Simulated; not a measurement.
# Zn7S8, r2SCAN: a self-consistent calculation at fixed positions

Program: an electronic-structure code (development build), plane waves with its own PAW datasets. The cell is a crystal's, with a point defect. It was generated, and needn't be a real material.

## Input

Lengths are in Å, energies in eV and positions fractional. Keys for the starting density, mixing and convergence are left out.

```yaml
crystal:
  lattice:
    - [0.0, 5.47168907, 5.47168907]
    - [5.47168907, 0.0, 5.47168907]
    - [5.47168907, 5.47168907, 0.0]
  atoms:
    - { symbol: Zn, position: [0.0, 0.0, 0.5] }
    - { symbol: Zn, position: [0.0, 0.5, 0.0] }
    - { symbol: Zn, position: [0.0, 0.5, 0.5] }
    - { symbol: Zn, position: [0.5, 0.0, 0.0] }
    - { symbol: Zn, position: [0.5, 0.0, 0.5] }
    - { symbol: Zn, position: [0.5, 0.5, 0.0] }
    - { symbol: Zn, position: [0.5, 0.5, 0.5] }
    - { symbol: S, position: [0.125, 0.125, 0.125], spin: 0.25 }
    - { symbol: S, position: [0.125, 0.125, 0.625], spin: 0.25 }
    - { symbol: S, position: [0.125, 0.625, 0.125], spin: 0.25 }
    - { symbol: S, position: [0.125, 0.625, 0.625] }
    - { symbol: S, position: [0.625, 0.125, 0.125], spin: 0.25 }
    - { symbol: S, position: [0.625, 0.125, 0.625] }
    - { symbol: S, position: [0.625, 0.625, 0.125] }
    - { symbol: S, position: [0.625, 0.625, 0.625] }
kpoints:
  mp_grid: { grid: [3, 3, 3], shift: [0.0, 0.0, 0.0] }
magnetization:
  spin_polarized: true
scf:
  occupations: { method: fermi_dirac }
hamiltonian:
  pseudopotentials: { kind: paw }
  xc: r2scan
basis:
  ecutwfc: 500
total_charge: -1
```

## Result

- Free energy: -30532.8983 eV per cell, -2035.5266 eV per atom (its zero depends on the PAW datasets)
- Energy extrapolated to zero smearing: -30532.8237 eV per cell
- Valence electrons: 133
- k-points at the start of the run: 4
- Spin: collinear
- Total spin moment of the cell: about 0.7 μB

Electrons near each atom are the smooth valence density's integral over a sphere (radii in Å: Zn 1.40, S 1.32). The spheres may overlap, only waves up to 11 Å⁻¹ are summed, and the values aren't ionic charges. The spin moments are the program's own, from other spheres that don't overlap.

| Atom | Electrons | Spin moment, μB |
|---|---|---|
| Zn 1 | 11.40 | 0.00 |
| Zn 2 | 11.40 | 0.00 |
| Zn 3 | 11.40 | 0.00 |
| Zn 4 | 11.40 | 0.00 |
| Zn 5 | 11.40 | 0.00 |
| Zn 6 | 11.40 | 0.00 |
| Zn 7 | 11.38 | 0.00 |
| S 8 | 5.33 | 0.12 |
| S 9 | 5.33 | 0.12 |
| S 10 | 5.33 | 0.12 |
| S 11 | 5.46 | 0.00 |
| S 12 | 5.33 | 0.12 |
| S 13 | 5.46 | 0.00 |
| S 14 | 5.46 | 0.00 |
| S 15 | 5.46 | 0.00 |

Long-wave Fourier components of the smooth valence density, as its integral over the cell times exp(-iG·r), in electrons:

| h k l | d, Å | Re | Im |
|---|---|---|---|
| 0 0 1 | 6.318 | -10.7 | -0.11 |
| 0 1 0 | 6.318 | -10.7 | -0.11 |
| 1 0 0 | 6.318 | -10.7 | -0.11 |
| 1 1 1 | 6.318 | -10.7 | 0.11 |
| 0 1 1 | 5.472 | -10.5 | 0.00 |
| 1 0 1 | 5.472 | -10.5 | 0.00 |
| 1 1 0 | 5.472 | -10.5 | 0.00 |
| 0 1 -1 | 3.869 | -9.33 | 0.00 |
| 1 0 -1 | 3.869 | -9.33 | 0.00 |
| 1 1 2 | 3.869 | -9.33 | 0.00 |
| 1 2 1 | 3.869 | -9.33 | 0.00 |
| 1 -1 0 | 3.869 | -9.33 | 0.00 |
| 2 1 1 | 3.869 | -9.33 | 0.00 |
| 0 1 2 | 3.300 | -8.76 | 0.08 |

This state isn't known to be the ground state.
